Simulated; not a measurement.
# Cu2CaS2Ni, HSE06: a self-consistent calculation at fixed positions

Program: an electronic-structure code (development build), plane waves with its own PAW datasets. The cell is a crystal's, with a point defect. It was generated, and needn't be a real material.

## Input

Lengths are in Å, energies in eV and positions fractional. Keys for the starting density, mixing and convergence are left out.

```yaml
crystal:
  lattice:
    - [2.058874, 3.583813, 0.066792]
    - [-2.117733, 3.617796, 0.061056]
    - [0.009496, 0.122204, 6.874501]
  atoms:
    - { symbol: Cu, position: [0.328962, 0.323068, 0.378548], spin: 1.0 }
    - { symbol: Cu, position: [0.647206, 0.667308, 0.620379], spin: 1.0 }
    - { symbol: Ca, position: [0.994375, 0.016836, 0.002698] }
    - { symbol: S, position: [0.309723, 0.346286, 0.747237] }
    - { symbol: S, position: [0.686903, 0.672742, 0.240099] }
    - { symbol: Ni, position: [0.96431, 0.933188, 0.384929], spin: 2.0 }
kpoints:
  mp_grid: { grid: [3, 3, 2], shift: [0, 0, 0] }
magnetization:
  spin_polarized: true
scf:
  occupations: { method: fermi_dirac, width: 0.0178 }
hamiltonian:
  pseudopotentials: { kind: paw }
  xc: hse06
basis:
  ecutwfc: 420
```

## Result

The hybrid ran on the mesh above. Its free energy and density were then corrected to a 5×5×3 mesh, by adding the change that a PBE run showed between the two meshes.

- Free energy: -22711.9938 eV per cell, -3785.3323 eV per atom (its zero depends on the PAW datasets)
- Valence electrons: 78
- k-points at the start of the run: 10
- Spin: collinear, with every site's spin moment under 0.01 μB

Electrons near each atom are the smooth valence density's integral over a sphere (radii in Å: Cu 1.40, Ca 1.40, S 1.32, Ni 1.38). The spheres may overlap, only waves up to 11 Å⁻¹ are summed, and the values aren't ionic charges.

| Atom | Electrons |
|---|---|
| Cu 1 | 18.70 |
| Cu 2 | 18.36 |
| Ca 3 | 8.43 |
| S 4 | 5.36 |
| S 5 | 5.45 |
| Ni 6 | 17.87 |

Long-wave Fourier components of the smooth valence density, as its integral over the cell times exp(-iG·r), in electrons:

| h k l | d, Å | Re | Im |
|---|---|---|---|
| 0 0 1 | 6.871 | -29.9 | -11.5 |
| 0 1 0 | 3.638 | 1.60 | 5.13 |
| 1 1 0 | 3.599 | -1.14 | 7.16 |
| 1 0 0 | 3.587 | 1.37 | 2.21 |
| 0 0 2 | 3.436 | 3.04 | 13.7 |
| 0 1 1 | 3.236 | -3.02 | -14.1 |
| 1 1 1 | 3.236 | 26.9 | -11.4 |
| 1 0 1 | 3.207 | -2.57 | -11.6 |
| 0 1 -1 | 3.195 | 15.8 | 5.00 |
| 1 0 -1 | 3.153 | 17.1 | 9.29 |
| 1 1 -1 | 3.142 | -11.1 | -0.34 |
| 1 1 2 | 2.530 | -23.6 | 7.77 |
| 0 1 2 | 2.517 | 26.0 | 12.2 |
| 1 0 2 | 2.507 | 26.6 | 14.3 |

This state isn't known to be the ground state.
